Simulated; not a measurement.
# Tl2Pd4O8Li2, r2SCAN: a self-consistent calculation at fixed positions

Program: an electronic-structure code (development build), plane waves with its own PAW datasets. The cell is a known structure type with other elements put in, at an estimated volume. It was generated, and needn't be a real material.

## Input

Lengths are in Å, energies in eV and positions fractional. Keys for the starting density, mixing and convergence are left out.

```yaml
crystal:
  lattice:
    - [6.928132, 0.0, 0.0]
    - [0.0, 6.928132, 0.0]
    - [0.0, 0.0, 4.366561]
  atoms:
    - { symbol: Tl, position: [0.25, 0.25, 0.4956] }
    - { symbol: Tl, position: [0.75, 0.75, 0.5044] }
    - { symbol: Pd, position: [0.0, 0.0, 0.0] }
    - { symbol: Pd, position: [0.5, 0.0, 0.0] }
    - { symbol: Pd, position: [0.5, 0.5, 0.0] }
    - { symbol: Pd, position: [0.0, 0.5, 0.0] }
    - { symbol: O, position: [0.25, 0.9778, 0.235] }
    - { symbol: O, position: [0.5222, 0.25, 0.235] }
    - { symbol: O, position: [0.25, 0.5222, 0.235] }
    - { symbol: O, position: [0.9778, 0.25, 0.235] }
    - { symbol: O, position: [0.75, 0.0222, 0.765] }
    - { symbol: O, position: [0.0222, 0.75, 0.765] }
    - { symbol: O, position: [0.75, 0.4778, 0.765] }
    - { symbol: O, position: [0.4778, 0.75, 0.765] }
    - { symbol: Li, position: [0.75, 0.25, 0.5] }
    - { symbol: Li, position: [0.25, 0.75, 0.5] }
kpoints:
  mp_grid: { grid: [3, 3, 4], shift: [0.5, 0.5, 0.0] }
magnetization:
  spin_polarized: false
scf:
  occupations: { method: fermi_dirac }
  lower_state_search: "off"
hamiltonian:
  pseudopotentials: { kind: paw }
  xc: r2scan
basis:
  ecutwfc: 500
```

## Result

- Free energy: -55813.1788 eV per cell, -3488.3237 eV per atom (its zero depends on the PAW datasets)
- Energy extrapolated to zero smearing: -55813.1583 eV per cell
- Valence electrons: 152
- k-points at the start of the run: 9
- Spin: not polarised

Electrons near each atom are the smooth valence density's integral over a sphere (radii in Å: Tl 1.40, Pd 1.40, O 0.95, Li 1.40). The spheres may overlap, only waves up to 11 Å⁻¹ are summed, and the values aren't ionic charges.

| Atom | Electrons |
|---|---|
| Tl 1 | 11.34 |
| Tl 2 | 11.34 |
| Pd 3 | 17.52 |
| Pd 4 | 17.52 |
| Pd 5 | 17.52 |
| Pd 6 | 17.52 |
| O 7 | 5.68 |
| O 8 | 5.68 |
| O 9 | 5.68 |
| O 10 | 5.68 |
| O 11 | 5.68 |
| O 12 | 5.68 |
| O 13 | 5.68 |
| O 14 | 5.68 |
| Li 15 | 3.67 |
| Li 16 | 3.67 |

Long-wave Fourier components of the smooth valence density, as its integral over the cell times exp(-iG·r), in electrons:

| h k l | d, Å | Re | Im |
|---|---|---|---|
| 1 1 0 | 4.899 | -8.84 | 0.00 |
| 1 -1 0 | 4.899 | 8.84 | 0.00 |
| 0 0 1 | 4.367 | 38.1 | 0.00 |
| 0 1 1 | 3.694 | -17.3 | 0.00 |
| 0 1 -1 | 3.694 | 17.3 | 0.00 |
| 1 0 1 | 3.694 | -17.3 | 0.00 |
| 1 0 -1 | 3.694 | 17.3 | 0.00 |
| 0 2 0 | 3.464 | 30.2 | 0.00 |
| 2 0 0 | 3.464 | 30.2 | 0.00 |
| 1 1 1 | 3.260 | 11.4 | 0.00 |
| 1 1 -1 | 3.260 | 11.4 | 0.00 |
| 1 -1 1 | 3.260 | -11.4 | 0.00 |
| 1 -1 -1 | 3.260 | -11.4 | 0.00 |
| 0 2 1 | 2.714 | 58.3 | 0.00 |

This state isn't known to be the ground state.
